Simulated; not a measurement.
# H4PtNa2CdCl2, a composed functional: a self-consistent calculation at fixed positions

Program: an electronic-structure code (development build), plane waves with its own PAW datasets. The cell is a stack of two films. It was generated, and needn't be a real material.

## Input

Lengths are in Å, energies in eV and positions fractional. Keys for the starting density, mixing and convergence are left out.

```yaml
crystal:
  lattice:
    - [4.196846, 0.007899, 0.0115]
    - [-1.996567, -3.798064, -0.090387]
    - [0.025855, 0.216964, 10.099914]
  atoms:
    - { symbol: H, position: [0.677969, 0.328353, 0.389313] }
    - { symbol: H, position: [0.806646, 0.066799, 0.15406] }
    - { symbol: H, position: [0.384856, 0.739891, 0.144162] }
    - { symbol: H, position: [0.23064, 0.886998, 0.39405] }
    - { symbol: Pt, position: [0.518462, 0.017555, 0.248273] }
    - { symbol: Na, position: [0.213273, 0.323186, 0.415635] }
    - { symbol: Na, position: [0.865411, 0.655727, 0.144884] }
    - { symbol: Cd, position: [0.198674, 0.25504, 0.629381] }
    - { symbol: Cl, position: [0.187469, 0.224381, 0.950597] }
    - { symbol: Cl, position: [0.582362, 0.919464, 0.730934] }
kpoints:
  mp_grid: { grid: [5, 5, 2], shift: [0.5, 0.0, 0.0] }
magnetization:
  spin_polarized: false
scf:
  occupations: { method: fermi_dirac }
  lower_state_search: "off"
hamiltonian:
  pseudopotentials: { kind: paw }
  xc: { exchange: r2scan, correlation: pbe }
basis:
  ecutwfc: 500
```

## Result

- Free energy: -26011.6146 eV per cell, -2601.1615 eV per atom (its zero depends on the PAW datasets)
- Energy extrapolated to zero smearing: -26011.5812 eV per cell
- Valence electrons: 74
- k-points at the start of the run: 26
- Spin: not polarised

Electrons near each atom are the smooth valence density's integral over a sphere (radii in Å: H 0.66, Pt 1.40, Na 1.40, Cd 1.40, Cl 1.28). The spheres may overlap, only waves up to 11 Å⁻¹ are summed, and the values aren't ionic charges.

| Atom | Electrons |
|---|---|
| H 1 | 0.68 |
| H 2 | 0.82 |
| H 3 | 0.86 |
| H 4 | 0.65 |
| Pt 5 | 17.59 |
| Na 6 | 8.75 |
| Na 7 | 8.51 |
| Cd 8 | 18.53 |
| Cl 9 | 6.17 |
| Cl 10 | 6.16 |

Long-wave Fourier components of the smooth valence density, as its integral over the cell times exp(-iG·r), in electrons:

| h k l | d, Å | Re | Im |
|---|---|---|---|
| 0 0 1 | 10.092 | -9.76 | -8.75 |
| 0 0 2 | 5.046 | -14.8 | -15.7 |
| 0 1 0 | 3.792 | 10.9 | -19.2 |
| 1 0 0 | 3.711 | -4.27 | -16.2 |
| 1 -1 0 | 3.633 | 9.18 | 7.71 |
| 0 1 -1 | 3.602 | -9.26 | 20.1 |
| 1 0 -1 | 3.501 | -11.5 | 6.44 |
| 0 1 1 | 3.499 | 11.3 | 10.6 |
| 1 0 1 | 3.465 | 11.7 | 23.1 |
| 1 -1 1 | 3.447 | -18.7 | 8.90 |
| 1 -1 -1 | 3.389 | 1.56 | -27.1 |
| 0 0 3 | 3.364 | 7.54 | 9.41 |
| 0 1 -2 | 3.097 | -14.4 | -7.55 |
| 1 0 -2 | 3.012 | 14.0 | -4.31 |

This state isn't known to be the ground state.
